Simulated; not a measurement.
# Ti4C2S2, r2SCAN: a self-consistent calculation at fixed positions

Program: an electronic-structure code (development build), plane waves with its own PAW datasets. The cell matches entry 9008971 of the Crystallography Open Database, at 1.013 times its volume per atom.

## Input

Lengths are in Å, energies in eV and positions fractional. Keys for the starting density, mixing and convergence are left out.

```yaml
crystal:
  lattice:
    - [3.22367281, 0.0, 0.0]
    - [-1.6118364, 2.79178099, 0.0]
    - [0.0, 0.0, 11.24770574]
  atoms:
    - { symbol: Ti, position: [0.33333, 0.66667, 0.099] }
    - { symbol: Ti, position: [0.66666, 0.33333, 0.599] }
    - { symbol: Ti, position: [0.33333, 0.66667, 0.401] }
    - { symbol: Ti, position: [0.66667, 0.33334, 0.901] }
    - { symbol: C, position: [0.0, 0.0, 0.0] }
    - { symbol: C, position: [0.0, 0.0, 0.5] }
    - { symbol: S, position: [0.66667, 0.33333, 0.25] }
    - { symbol: S, position: [0.33334, 0.66667, 0.75] }
kpoints:
  mp_grid: { grid: [6, 6, 2], shift: [0.0, 0.0, 0.5] }
magnetization:
  spin_polarized: false
scf:
  occupations: { method: cold, width: 0.0912 }
  lower_state_search: "off"
hamiltonian:
  pseudopotentials: { kind: paw }
  xc: r2scan
basis:
  ecutwfc: 500
```

## Result

- Free energy: -12343.9625 eV per cell, -1542.9953 eV per atom (its zero depends on the PAW datasets)
- Energy extrapolated to zero smearing: -12343.9612 eV per cell
- Valence electrons: 68
- k-points at the start of the run: 7
- Spin: not polarised

Electrons near each atom are the smooth valence density's integral over a sphere (radii in Å: Ti 1.40, C 1.06, S 1.32). The spheres may overlap, only waves up to 11 Å⁻¹ are summed, and the values aren't ionic charges.

| Atom | Electrons |
|---|---|
| Ti 1 | 11.25 |
| Ti 2 | 11.25 |
| Ti 3 | 11.25 |
| Ti 4 | 11.25 |
| C 5 | 3.94 |
| C 6 | 3.94 |
| S 7 | 5.64 |
| S 8 | 5.64 |

Long-wave Fourier components of the smooth valence density, as its integral over the cell times exp(-iG·r), in electrons:

| h k l | d, Å | Re | Im |
|---|---|---|---|
| 0 0 2 | 5.624 | 10.6 | 0.00 |
| 0 0 4 | 2.812 | -12.5 | 0.00 |
| 0 1 0 | 2.792 | -11.5 | 0.00 |
| 1 -1 0 | 2.792 | -11.5 | 0.00 |
| 1 0 0 | 2.792 | -11.5 | 0.00 |
| 0 1 1 | 2.710 | 9.66 | 0.00 |
| 0 1 -1 | 2.710 | -9.66 | 0.00 |
| 1 -1 1 | 2.710 | 9.66 | 0.00 |
| 1 -1 -1 | 2.710 | -9.66 | 0.00 |
| 1 0 1 | 2.710 | -9.66 | 0.00 |
| 1 0 -1 | 2.710 | 9.66 | 0.00 |
| 0 1 2 | 2.501 | 1.65 | 0.00 |
| 0 1 -2 | 2.501 | 1.65 | 0.00 |
| 1 -1 2 | 2.501 | 1.65 | 0.00 |

This state isn't known to be the ground state.
